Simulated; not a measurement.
# Sc10Sn6, PBE: a self-consistent calculation at fixed positions

Program: an electronic-structure code (development build), plane waves with its own PAW datasets. The cell is strained, with displaced atoms. It was generated, and needn't be a real material.

## Input

Lengths are in Å, energies in eV and positions fractional. Keys for the starting density, mixing and convergence are left out.

```yaml
crystal:
  lattice:
    - [8.296197, 0.030147, -0.10515]
    - [-4.12199, 7.17483, 0.192386]
    - [-0.076253, 0.117073, 5.907744]
  atoms:
    - { symbol: Sc, position: [0.252814, 0.031394, 0.273725] }
    - { symbol: Sc, position: [0.239478, 0.249072, 0.748126] }
    - { symbol: Sc, position: [0.999947, 0.218562, 0.23251] }
    - { symbol: Sc, position: [0.7655, 0.980057, 0.768895] }
    - { symbol: Sc, position: [0.761546, 0.738409, 0.253722] }
    - { symbol: Sc, position: [0.01686, 0.786036, 0.738972] }
    - { symbol: Sc, position: [0.314667, 0.631253, 0.008431] }
    - { symbol: Sc, position: [0.661243, 0.326638, 0.49495] }
    - { symbol: Sc, position: [0.675264, 0.326383, 0.000107] }
    - { symbol: Sc, position: [0.347173, 0.669881, 0.510842] }
    - { symbol: Sn, position: [0.616795, 0.017741, 0.230926] }
    - { symbol: Sn, position: [0.606162, 0.587985, 0.746687] }
    - { symbol: Sn, position: [0.029716, 0.630109, 0.247004] }
    - { symbol: Sn, position: [0.385745, 0.989752, 0.721692] }
    - { symbol: Sn, position: [0.383408, 0.407338, 0.229663] }
    - { symbol: Sn, position: [0.023394, 0.420882, 0.753905] }
kpoints:
  mp_grid: { grid: [3, 3, 3], shift: [0.0, 0.0, 0.5] }
magnetization:
  spin_polarized: false
scf:
  occupations: { method: fermi_dirac }
  lower_state_search: "off"
hamiltonian:
  pseudopotentials: { kind: paw }
  xc: pbe
basis:
  ecutwfc: 420
```

## Result

- Free energy: -57511.5850 eV per cell, -3594.4741 eV per atom (its zero depends on the PAW datasets)
- Energy extrapolated to zero smearing: -57511.3987 eV per cell
- Valence electrons: 194
- k-points at the start of the run: 14
- Spin: not polarised

Electrons near each atom are the smooth valence density's integral over a sphere (radii in Å: Sc 1.40, Sn 1.40). The spheres may overlap, only waves up to 11 Å⁻¹ are summed, and the values aren't ionic charges.

| Atom | Electrons |
|---|---|
| Sc 1 | 9.54 |
| Sc 2 | 9.53 |
| Sc 3 | 9.52 |
| Sc 4 | 9.43 |
| Sc 5 | 9.48 |
| Sc 6 | 9.52 |
| Sc 7 | 9.86 |
| Sc 8 | 9.62 |
| Sc 9 | 9.67 |
| Sc 10 | 9.71 |
| Sn 11 | 12.53 |
| Sn 12 | 12.57 |
| Sn 13 | 12.50 |
| Sn 14 | 12.55 |
| Sn 15 | 12.67 |
| Sn 16 | 12.55 |

Long-wave Fourier components of the smooth valence density, as the integral over the cell of the density times exp(-iG·r), in electrons:

| h k l | d, Å | Re | Im |
|---|---|---|---|
| 1 0 0 | 7.209 | -10.6 | -5.76 |
| 0 1 0 | 7.186 | -13.4 | -0.10 |
| 1 -1 0 | 7.159 | -7.94 | 0.57 |
| 0 0 1 | 5.903 | 0.90 | -0.10 |
| 0 1 1 | 4.652 | -6.93 | -4.79 |
| 1 -1 -1 | 4.651 | -0.17 | 6.15 |
| 1 0 -1 | 4.573 | 1.41 | 2.33 |
| 1 0 1 | 4.561 | 3.93 | 3.09 |
| 0 1 -1 | 4.476 | -0.73 | -2.25 |
| 1 -1 1 | 4.463 | 1.54 | 6.76 |
| 1 1 0 | 4.163 | -5.41 | 7.64 |
| 2 -1 0 | 4.147 | -5.36 | 1.03 |
| 1 -2 0 | 4.134 | -10.6 | -3.81 |
| 2 0 0 | 3.604 | -6.21 | -6.13 |

This state isn't known to be the ground state.
